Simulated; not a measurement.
# Ti2S12Zr2, PBE +U: a self-consistent calculation at fixed positions

Program: an electronic-structure code (development build), plane waves with its own PAW datasets. The cell is a known structure type with other elements put in, at an estimated volume. It was generated, and needn't be a real material.

## Input

Lengths are in Å, energies in eV and positions fractional. Keys for the starting density, mixing and convergence are left out.

```yaml
crystal:
  lattice:
    - [4.83802362, 4.83802362, 9.67604724]
    - [-4.83802362, 4.83802362, 0.0]
    - [4.83802362, 4.83802362, 0.0]
  atoms:
    - { symbol: Ti, position: [0.0, 0.5, 0.5] }
    - { symbol: Ti, position: [0.5, 0.0, 0.5] }
    - { symbol: S, position: [0.24318, 0.0, 0.75682] }
    - { symbol: S, position: [0.74318, 0.5, 0.75682] }
    - { symbol: S, position: [0.25682, 0.5, 0.24318] }
    - { symbol: S, position: [0.75682, 0.0, 0.24318] }
    - { symbol: S, position: [0.0, 0.75682, 0.24318] }
    - { symbol: S, position: [0.5, 0.25682, 0.24318] }
    - { symbol: S, position: [0.0, 0.24318, 0.75682] }
    - { symbol: S, position: [0.5, 0.74318, 0.75682] }
    - { symbol: S, position: [0.0, 0.24318, 0.24318] }
    - { symbol: S, position: [0.5, 0.74318, 0.24318] }
    - { symbol: S, position: [0.0, 0.75682, 0.75682] }
    - { symbol: S, position: [0.5, 0.25682, 0.75682] }
    - { symbol: Zr, position: [0.0, 0.0, 0.0] }
    - { symbol: Zr, position: [0.5, 0.5, 0.0] }
kpoints:
  mp_grid: { grid: [2, 3, 3], shift: [0.0, 0.5, 0.0] }
magnetization:
  spin_polarized: true
scf:
  occupations: { method: cold, width: 0.0471 }
hamiltonian:
  pseudopotentials: { kind: paw }
  xc: pbe
  hubbard:
    projectors: all-electron-ortho-atomic
    sites: [{ species: Ti, l: d, u_eff: 4.86 }]
    double_counting: amf
basis:
  ecutwfc: 420
```

## Result

- Free energy: -24197.2882 eV per cell, -1512.3305 eV per atom (its zero depends on the PAW datasets)
- Energy extrapolated to zero smearing: -24197.2881 eV per cell
- Valence electrons: 120
- k-points at the start of the run: 8
- Spin: collinear, with every site's spin moment under 0.01 μB

Electrons near each atom are the smooth valence density's integral over a sphere (radii in Å: Ti 1.40, S 1.32, Zr 1.40). The spheres may overlap, only waves up to 11 Å⁻¹ are summed, and the values aren't ionic charges.

| Atom | Electrons |
|---|---|
| Ti 1 | 10.82 |
| Ti 2 | 10.82 |
| S 3 | 5.22 |
| S 4 | 5.22 |
| S 5 | 5.22 |
| S 6 | 5.22 |
| S 7 | 5.21 |
| S 8 | 5.21 |
| S 9 | 5.21 |
| S 10 | 5.21 |
| S 11 | 5.21 |
| S 12 | 5.21 |
| S 13 | 5.21 |
| S 14 | 5.21 |
| Zr 15 | 10.64 |
| Zr 16 | 10.64 |

Long-wave Fourier components of the smooth valence density, as its integral over the cell times exp(-iG·r), in electrons:

| h k l | d, Å | Re | Im |
|---|---|---|---|
| 0 0 1 | 5.587 | 1.36 | 0.00 |
| 1 1 0 | 5.587 | 1.36 | 0.00 |
| 1 -1 0 | 5.587 | 1.36 | 0.00 |
| 2 0 1 | 5.587 | 1.36 | 0.00 |
| 1 1 1 | 4.838 | 53.7 | 0.00 |
| 1 -1 1 | 4.838 | 53.7 | 0.00 |
| 2 0 0 | 4.838 | 53.6 | 0.00 |
| 0 2 0 | 3.421 | 16.9 | 0.00 |
| 1 1 -1 | 3.421 | 16.9 | 0.00 |
| 1 -1 -1 | 3.421 | 16.9 | 0.00 |
| 2 0 2 | 3.421 | 16.9 | 0.00 |
| 3 1 1 | 3.421 | 16.9 | 0.00 |
| 3 -1 1 | 3.421 | 16.9 | 0.00 |
| 0 2 1 | 2.917 | -3.07 | 0.00 |

This state isn't known to be the ground state.
